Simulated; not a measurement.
# Fe2Cl4, PBE +U: a self-consistent calculation at fixed positions

Program: an electronic-structure code (development build), plane waves with its own PAW datasets. The cell is a known structure type with other elements put in, at an estimated volume. It was generated, and needn't be a real material.

## Input

Lengths are in Å, energies in eV and positions fractional. Keys for the starting density, mixing and convergence are left out.

```yaml
crystal:
  lattice:
    - [3.556982, 6.160872, 0.0]
    - [-1.778491, 3.080436, 0.0]
    - [0.0, 0.0, 5.760336]
  atoms:
    - { symbol: Fe, position: [0.0, 0.0, 0.0], spin: 4.0 }
    - { symbol: Fe, position: [0.5, 0.0, 0.0], spin: 4.0 }
    - { symbol: Cl, position: [0.16665, 0.3334, 0.25], spin: 0.0 }
    - { symbol: Cl, position: [0.66665, 0.3334, 0.25], spin: 0.0 }
    - { symbol: Cl, position: [0.33335, 0.6666, 0.75], spin: 0.0 }
    - { symbol: Cl, position: [0.83335, 0.6666, 0.75], spin: 0.0 }
kpoints:
  mp_grid: { grid: [3, 6, 3], shift: [0.0, 0.0, 0.5] }
magnetization:
  spin_polarized: true
scf:
  occupations: { method: fermi_dirac, width: 0.0179 }
hamiltonian:
  pseudopotentials: { kind: paw }
  xc: pbe
  hubbard:
    projectors: all-electron-ortho-atomic
    sites: [{ species: Fe, l: d, u_eff: 2.36 }]
basis:
  ecutwfc: 420
```

## Result

- Free energy: -13281.9834 eV per cell, -2213.6639 eV per atom (its zero depends on the PAW datasets)
- Energy extrapolated to zero smearing: -13281.9834 eV per cell
- Valence electrons: 60
- k-points at the start of the run: 28 (the crystal's symmetry wasn't imposed)
- Spin: collinear
- Total spin moment of the cell: about 8.0 μB

Electrons near each atom are the smooth valence density's integral over a sphere (radii in Å: Fe 1.40, Cl 1.28). The spheres may overlap, only waves up to 11 Å⁻¹ are summed, and the values aren't ionic charges. The spin moments are the program's own, from other spheres that don't overlap.

| Atom | Electrons | Spin moment, μB |
|---|---|---|
| Fe 1 | 15.02 | 3.56 |
| Fe 2 | 15.02 | 3.56 |
| Cl 3 | 6.25 | 0.11 |
| Cl 4 | 6.25 | 0.11 |
| Cl 5 | 6.25 | 0.11 |
| Cl 6 | 6.25 | 0.11 |

Long-wave Fourier components of the smooth valence density, as the integral over the cell of the density times exp(-iG·r), in electrons:

| h k l | d, Å | Re | Im |
|---|---|---|---|
| 0 0 1 | 5.760 | 28.4 | 0.00 |
| 0 1 0 | 3.080 | 15.6 | 0.00 |
| 2 0 0 | 3.080 | 15.5 | 0.00 |
| 2 1 0 | 3.080 | 15.6 | 0.00 |
| 1 1 1 | 3.026 | 0.10 | 0.00 |
| 1 1 -1 | 3.026 | -0.10 | 0.00 |
| 0 0 2 | 2.880 | 9.01 | 0.00 |
| 0 1 1 | 2.716 | 10.9 | 0.00 |
| 0 1 -1 | 2.716 | 31.6 | 0.00 |
| 2 0 1 | 2.716 | 10.8 | 0.00 |
| 2 0 -1 | 2.716 | 31.6 | 0.00 |
| 2 1 1 | 2.716 | 31.6 | 0.00 |
| 2 1 -1 | 2.716 | 10.9 | 0.00 |
| 1 -1 0 | 2.329 | 0.08 | 0.00 |

This state isn't known to be the ground state.
